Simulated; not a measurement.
# Se8La4Cu4S, a composed functional: a self-consistent calculation at fixed positions

Program: an electronic-structure code (development build), plane waves with its own PAW datasets. The cell is a crystal's, with a point defect. It was generated, and needn't be a real material.

## Input

Lengths are in Å, energies in eV and positions fractional. Keys for the starting density, mixing and convergence are left out.

```yaml
crystal:
  lattice:
    - [6.923661, -0.060639, -0.053487]
    - [-0.067469, 7.503805, 0.054699]
    - [-1.020886, 0.059979, 7.263484]
  atoms:
    - { symbol: Se, position: [0.585784, 0.275938, 0.00437] }
    - { symbol: Se, position: [0.411168, 0.76643, 0.48833] }
    - { symbol: Se, position: [0.426948, 0.713217, 0.014662] }
    - { symbol: Se, position: [0.588043, 0.22492, 0.49515] }
    - { symbol: La, position: [0.307958, 0.049673, 0.206572] }
    - { symbol: La, position: [0.69481, 0.549685, 0.288895] }
    - { symbol: La, position: [0.68697, 0.95665, 0.802031] }
    - { symbol: La, position: [0.297103, 0.441389, 0.702483] }
    - { symbol: Se, position: [0.077778, 0.385534, 0.26914] }
    - { symbol: Se, position: [0.88872, 0.90194, 0.196297] }
    - { symbol: Se, position: [0.922357, 0.616028, 0.72073] }
    - { symbol: Se, position: [0.093303, 0.119336, 0.79382] }
    - { symbol: Cu, position: [0.075121, 0.64105, 0.043944] }
    - { symbol: Cu, position: [0.928992, 0.167026, 0.447642] }
    - { symbol: Cu, position: [0.916032, 0.340958, 0.964653] }
    - { symbol: Cu, position: [0.067847, 0.84194, 0.559713] }
    - { symbol: S, position: [0.732721, 0.922936, 0.399218] }
kpoints:
  mp_grid: { grid: [3, 3, 3], shift: [0.5, 0.5, 0.5] }
magnetization:
  spin_polarized: false
scf:
  occupations: { method: fermi_dirac, width: 0.0312 }
  lower_state_search: "off"
hamiltonian:
  pseudopotentials: { kind: paw }
  xc: { exchange: r2scan, correlation: pbe }
basis:
  ecutwfc: 500
```

## Result

- Free energy: -96327.0861 eV per cell, -5666.2992 eV per atom (its zero depends on the PAW datasets)
- Energy extrapolated to zero smearing: -96327.0861 eV per cell
- Valence electrons: 254
- k-points at the start of the run: 14
- Spin: not polarised

Electrons near each atom are the smooth valence density's integral over a sphere (radii in Å: Se 1.40, La 1.40, Cu 1.40, S 1.32). The spheres may overlap, only waves up to 11 Å⁻¹ are summed, and the values aren't ionic charges.

| Atom | Electrons |
|---|---|
| Se 1 | 15.29 |
| Se 2 | 15.23 |
| Se 3 | 15.23 |
| Se 4 | 15.28 |
| La 5 | 8.16 |
| La 6 | 8.20 |
| La 7 | 8.16 |
| La 8 | 8.13 |
| Se 9 | 15.28 |
| Se 10 | 15.59 |
| Se 11 | 15.22 |
| Se 12 | 15.19 |
| Cu 13 | 18.48 |
| Cu 14 | 18.68 |
| Cu 15 | 18.60 |
| Cu 16 | 18.47 |
| S 17 | 5.95 |

Long-wave Fourier components of the smooth valence density, as its integral over the cell times exp(-iG·r), in electrons:

| h k l | d, Å | Re | Im |
|---|---|---|---|
| 0 1 0 | 7.502 | 1.25 | -1.64 |
| 0 0 1 | 7.255 | 1.81 | -6.63 |
| 1 0 0 | 6.848 | 49.9 | 8.31 |
| 1 0 -1 | 5.390 | -4.14 | -5.09 |
| 0 1 1 | 5.253 | -32.5 | -3.98 |
| 0 1 -1 | 5.179 | -29.6 | -1.81 |
| 1 -1 0 | 5.098 | -26.0 | 9.50 |
| 1 1 0 | 5.019 | 21.4 | 3.02 |
| 1 0 1 | 4.651 | 8.13 | 3.27 |
| 1 -1 -1 | 4.426 | -30.7 | -2.21 |
| 1 1 -1 | 4.331 | -17.5 | -3.35 |
| 1 -1 1 | 3.956 | -3.79 | 1.34 |
| 1 1 1 | 3.950 | -18.0 | -1.73 |
| 0 2 0 | 3.751 | -43.6 | -0.95 |

This state isn't known to be the ground state.
